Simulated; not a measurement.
# C4Nd2, r2SCAN +U: a self-consistent calculation at fixed positions

Program: an electronic-structure code (development build), plane waves with its own PAW datasets. The cell matches entry 1528323 of the Crystallography Open Database, at 1.015 times its volume per atom.

## Input

Lengths are in Å, energies in eV and positions fractional. Keys for the starting density, mixing and convergence are left out.

```yaml
crystal:
  lattice:
    - [0.0, 0.0, 6.42132475]
    - [3.83872622, 0.0, 0.0]
    - [0.0, 3.83872622, 0.0]
  atoms:
    - { symbol: C, position: [0.399, 0.0, 0.0], spin: 0.0 }
    - { symbol: C, position: [0.899, 0.5, 0.5], spin: 0.0 }
    - { symbol: C, position: [0.101, 0.5, 0.5], spin: 0.0 }
    - { symbol: C, position: [0.601, 0.0, 0.0], spin: 0.0 }
    - { symbol: Nd, position: [0.0, 0.0, 0.0], spin: 3.0 }
    - { symbol: Nd, position: [0.5, 0.5, 0.5], spin: -3.0 }
kpoints:
  mp_grid: { grid: [3, 5, 5], shift: [0.0, 0.5, 0.5] }
magnetization:
  spin_polarized: true
scf:
  occupations: { method: fermi_dirac }
hamiltonian:
  pseudopotentials: { kind: paw }
  xc: r2scan
  hubbard:
    projectors: all-electron-ortho-atomic
    sites: [{ species: Nd, l: f, u_eff: 6.76 }]
basis:
  ecutwfc: 500
```

## Result

- Free energy: -15698.1266 eV per cell, -2616.3544 eV per atom (its zero depends on the PAW datasets)
- Energy extrapolated to zero smearing: -15698.0916 eV per cell
- Valence electrons: 44
- k-points at the start of the run: 38 (the crystal's symmetry wasn't imposed)
- Spin: collinear
- Total spin moment of the cell: about 0.0 μB

Electrons near each atom are the smooth valence density's integral over a sphere (radii in Å: C 1.06, Nd 1.40). The spheres may overlap, only waves up to 11 Å⁻¹ are summed, and the values aren't ionic charges. The spin moments are the program's own, from other spheres that don't overlap.

| Atom | Electrons | Spin moment, μB |
|---|---|---|
| C 1 | 4.22 | 0.00 |
| C 2 | 4.22 | 0.00 |
| C 3 | 4.22 | 0.00 |
| C 4 | 4.22 | 0.00 |
| Nd 5 | 11.42 | 2.98 |
| Nd 6 | 11.42 | -2.98 |

Long-wave Fourier components of the smooth valence density, as its integral over the cell times exp(-iG·r), in electrons:

| h k l | d, Å | Re | Im |
|---|---|---|---|
| 1 0 1 | 3.295 | 6.12 | 0.00 |
| 1 0 -1 | 3.295 | 6.11 | 0.00 |
| 1 1 0 | 3.295 | 6.12 | 0.00 |
| 1 -1 0 | 3.295 | 6.11 | 0.00 |
| 2 0 0 | 3.211 | 16.6 | 0.00 |
| 0 1 1 | 2.714 | 20.0 | 0.00 |
| 0 1 -1 | 2.714 | 20.0 | 0.00 |
| 2 1 1 | 2.073 | 8.36 | 0.00 |
| 2 1 -1 | 2.073 | 8.35 | 0.00 |
| 2 -1 1 | 2.073 | 8.35 | 0.00 |
| 2 -1 -1 | 2.073 | 8.36 | 0.00 |
| 0 0 2 | 1.919 | 10.0 | 0.00 |
| 0 2 0 | 1.919 | 10.0 | 0.00 |
| 3 0 1 | 1.869 | 6.36 | 0.00 |

This state isn't known to be the ground state. An open f shell has many self-consistent states, and a run often ends in a higher one.
